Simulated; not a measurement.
# Mn2Ge2O6Hg, PBE: a self-consistent calculation at fixed positions

Program: an electronic-structure code (development build), plane waves with its own PAW datasets. The cell is a crystal's, with a point defect. It was generated, and needn't be a real material.

## Input

Lengths are in Å, energies in eV and positions fractional. Keys for the starting density, mixing and convergence are left out.

```yaml
crystal:
  lattice:
    - [5.296931, -0.043412, -0.058286]
    - [-2.686061, 4.839968, 0.085927]
    - [-2.716492, 1.690223, 5.220869]
  atoms:
    - { symbol: Mn, position: [0.392562, 0.63727, 0.088902] }
    - { symbol: Mn, position: [0.653345, 0.406069, 0.88311] }
    - { symbol: Ge, position: [0.169922, 0.855274, 0.473194] }
    - { symbol: Ge, position: [0.842903, 0.164167, 0.543819] }
    - { symbol: O, position: [0.577236, 0.82196, 0.703404] }
    - { symbol: O, position: [0.206689, 0.061698, 0.707906] }
    - { symbol: O, position: [0.943883, 0.444813, 0.717598] }
    - { symbol: O, position: [0.456255, 0.225729, 0.278354] }
    - { symbol: O, position: [0.768235, 0.931094, 0.255409] }
    - { symbol: O, position: [0.055736, 0.587733, 0.268925] }
    - { symbol: Hg, position: [0.039709, 0.053596, 0.971672] }
kpoints:
  mp_grid: { grid: [4, 4, 4], shift: [0.0, 0.0, 0.0] }
magnetization:
  spin_polarized: false
scf:
  occupations: { method: tetrahedron }
  lower_state_search: "off"
hamiltonian:
  pseudopotentials: { kind: paw }
  xc: pbe
basis:
  ecutwfc: 420
```

## Result

- Free energy: -33591.5502 eV per cell, -3053.7773 eV per atom (its zero depends on the PAW datasets)
- Valence electrons: 114
- k-points at the start of the run: 36
- Spin: not polarised

Electrons near each atom are the smooth valence density's integral over a sphere (radii in Å: Mn 1.40, Ge 1.40, O 0.95, Hg 1.40). The spheres may overlap, only waves up to 11 Å⁻¹ are summed, and the values aren't ionic charges.

| Atom | Electrons |
|---|---|
| Mn 1 | 14.12 |
| Mn 2 | 14.06 |
| Ge 3 | 13.31 |
| Ge 4 | 13.89 |
| O 5 | 5.71 |
| O 6 | 5.65 |
| O 7 | 5.67 |
| O 8 | 5.65 |
| O 9 | 5.57 |
| O 10 | 5.54 |
| Hg 11 | 19.03 |

Long-wave Fourier components of the smooth valence density, as its integral over the cell times exp(-iG·r), in electrons:

| h k l | d, Å | Re | Im |
|---|---|---|---|
| 0 0 1 | 5.171 | 7.94 | 5.53 |
| 0 1 0 | 4.570 | 12.8 | -2.80 |
| 1 -1 -1 | 4.511 | 18.4 | 1.52 |
| 1 0 0 | 4.410 | 12.4 | -0.72 |
| 0 1 1 | 4.136 | 0.61 | -0.28 |
| 1 0 -1 | 3.976 | 1.92 | -6.38 |
| 1 -1 0 | 3.949 | 3.09 | 0.44 |
| 1 -1 -2 | 3.029 | -21.1 | -0.67 |
| 0 1 -1 | 2.986 | -22.9 | -2.25 |
| 1 0 1 | 2.957 | -18.4 | 3.01 |
| 1 -2 -1 | 2.765 | 37.7 | 5.61 |
| 1 1 0 | 2.727 | 33.6 | -11.8 |
| 2 -1 -1 | 2.648 | 34.7 | -7.04 |
| 0 1 2 | 2.637 | 21.4 | -2.10 |

This state isn't known to be the ground state.
